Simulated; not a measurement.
# Sn2S2Ni3, r2SCAN +U: a self-consistent calculation at fixed positions

Program: an electronic-structure code (development build), plane waves with its own PAW datasets. The cell matches entry 1524229 of the Crystallography Open Database, at 0.977 times its volume per atom.

## Input

Lengths are in Å, energies in eV and positions fractional. Keys for the starting density, mixing and convergence are left out.

```yaml
crystal:
  lattice:
    - [5.36215558, 0.0, 0.0]
    - [2.62577932, 4.67525591, 0.0]
    - [2.62577932, 1.53683705, 4.4154434]
  atoms:
    - { symbol: Sn, position: [0.5, 0.5, 0.5] }
    - { symbol: S, position: [0.215, 0.215, 0.215] }
    - { symbol: S, position: [0.785, 0.785, 0.785] }
    - { symbol: Sn, position: [0.0, 0.0, 0.0] }
    - { symbol: Ni, position: [0.0, 0.5, 0.5] }
    - { symbol: Ni, position: [0.5, 0.0, 0.5] }
    - { symbol: Ni, position: [0.5, 0.5, 0.0] }
kpoints:
  mp_grid: { grid: [4, 4, 4], shift: [0.5, 0.5, 0.5] }
magnetization:
  spin_polarized: false
scf:
  occupations: { method: cold, width: 0.0807 }
hamiltonian:
  pseudopotentials: { kind: paw }
  xc: r2scan
  hubbard: { projectors: atomic, sites: [{ species: Ni, l: d, u_eff: 4.53 }] }
basis:
  ecutwfc: 500
```

## Result

- Free energy: -31422.7158 eV per cell, -4488.9594 eV per atom (its zero depends on the PAW datasets)
- Energy extrapolated to zero smearing: -31422.7182 eV per cell
- Valence electrons: 94
- k-points at the start of the run: 10
- Spin: not polarised

Electrons near each atom are the smooth valence density's integral over a sphere (radii in Å: Sn 1.40, S 1.32, Ni 1.38). The spheres may overlap, only waves up to 11 Å⁻¹ are summed, and the values aren't ionic charges.

| Atom | Electrons |
|---|---|
| Sn 1 | 12.25 |
| S 2 | 5.55 |
| S 3 | 5.55 |
| Sn 4 | 12.25 |
| Ni 5 | 18.13 |
| Ni 6 | 18.13 |
| Ni 7 | 18.13 |

Eigenvalues of the Hubbard occupation matrices (for one spin):

- Ni 5 3d: 0.81 0.93 0.95 0.97 0.97
- Ni 6 3d: 0.81 0.93 0.95 0.97 0.97
- Ni 7 3d: 0.81 0.93 0.95 0.97 0.97

Long-wave Fourier components of the smooth valence density, as its integral over the cell times exp(-iG·r), in electrons:

| h k l | d, Å | Re | Im |
|---|---|---|---|
| 1 0 0 | 4.415 | -13.9 | 0.00 |
| 0 0 1 | 4.415 | -13.9 | 0.00 |
| 0 1 0 | 4.415 | -13.9 | 0.00 |
| 1 1 1 | 4.356 | 42.1 | 0.00 |
| 1 0 1 | 3.811 | -2.20 | 0.00 |
| 1 1 0 | 3.811 | -2.20 | 0.00 |
| 0 1 1 | 3.811 | -2.20 | 0.00 |
| 0 1 -1 | 2.709 | 5.99 | 0.00 |
| 1 0 -1 | 2.709 | 5.99 | 0.00 |
| 1 -1 0 | 2.709 | 5.99 | 0.00 |
| 1 2 1 | 2.681 | 4.32 | 0.00 |
| 2 1 1 | 2.681 | 4.32 | 0.00 |
| 1 1 2 | 2.681 | 4.32 | 0.00 |
| 1 1 -1 | 2.309 | 35.9 | 0.00 |

This state isn't known to be the ground state.
